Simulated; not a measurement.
# Pt3SbTe4, HSE06: a self-consistent calculation at fixed positions

Program: an electronic-structure code (development build), plane waves with its own PAW datasets. The cell is a known structure type with other elements put in, at an estimated volume. It was generated, and needn't be a real material.

## Input

Lengths are in Å, energies in eV and positions fractional. Keys for the starting density, mixing and convergence are left out.

```yaml
crystal:
  lattice:
    - [0.0, 6.050479, 0.0]
    - [6.050479, 0.0, 0.0]
    - [3.02524, 3.02524, -6.028141]
  atoms:
    - { symbol: Pt, position: [0.5, 0.5, 0.0] }
    - { symbol: Sb, position: [0.0, 0.0, 0.0] }
    - { symbol: Te, position: [0.61081, 0.61081, 0.26258] }
    - { symbol: Te, position: [0.38919, 0.87339, 0.73742] }
    - { symbol: Te, position: [0.12661, 0.12661, 0.26258] }
    - { symbol: Te, position: [0.87339, 0.38919, 0.73742] }
    - { symbol: Pt, position: [0.75, 0.25, 0.5] }
    - { symbol: Pt, position: [0.25, 0.75, 0.5] }
kpoints:
  mp_grid: { grid: [2, 2, 2], shift: [0, 0, 0] }
magnetization:
  spin_polarized: false
scf:
  occupations: { method: fermi_dirac }
hamiltonian:
  pseudopotentials: { kind: paw }
  xc: hse06
basis:
  ecutwfc: 420
```

## Result

The hybrid ran on the mesh above. Its free energy and density were then corrected to a 4×4×3 mesh, by adding the change that a PBE run showed between the two meshes.

- Free energy: -72002.1446 eV per cell, -9000.2681 eV per atom (its zero depends on the PAW datasets)
- Valence electrons: 133
- k-points at the start of the run: 4
- Spin: not polarised

Electrons near each atom are the smooth valence density's integral over a sphere (radii in Å: Pt 1.40, Sb 1.40, Te 1.40). The spheres may overlap, only waves up to 11 Å⁻¹ are summed, and the values aren't ionic charges.

| Atom | Electrons |
|---|---|
| Pt 1 | 17.13 |
| Sb 2 | 13.21 |
| Te 3 | 14.22 |
| Te 4 | 14.22 |
| Te 5 | 14.22 |
| Te 6 | 14.22 |
| Pt 7 | 17.19 |
| Pt 8 | 17.19 |

Long-wave Fourier components of the smooth valence density, as its integral over the cell times exp(-iG·r), in electrons:

| h k l | d, Å | Re | Im |
|---|---|---|---|
| 0 0 1 | 6.028 | -7.35 | 0.00 |
| 0 1 1 | 5.408 | -4.83 | 0.00 |
| 1 0 1 | 5.408 | -4.83 | 0.00 |
| 0 1 0 | 5.408 | -4.83 | 0.00 |
| 1 0 0 | 5.408 | -4.83 | 0.00 |
| 1 1 1 | 4.278 | -2.77 | 0.00 |
| 1 -1 0 | 4.278 | -2.77 | 0.00 |
| 1 1 0 | 3.489 | 46.9 | -41.6 |
| 1 1 2 | 3.489 | 46.9 | 41.6 |
| 1 -1 1 | 3.489 | 46.9 | -41.6 |
| 1 -1 -1 | 3.489 | 46.9 | 41.6 |
| 0 1 2 | 3.348 | -0.86 | 0.00 |
| 1 0 2 | 3.348 | -0.86 | 0.00 |
| 0 1 -1 | 3.348 | -0.86 | 0.00 |

This state isn't known to be the ground state.
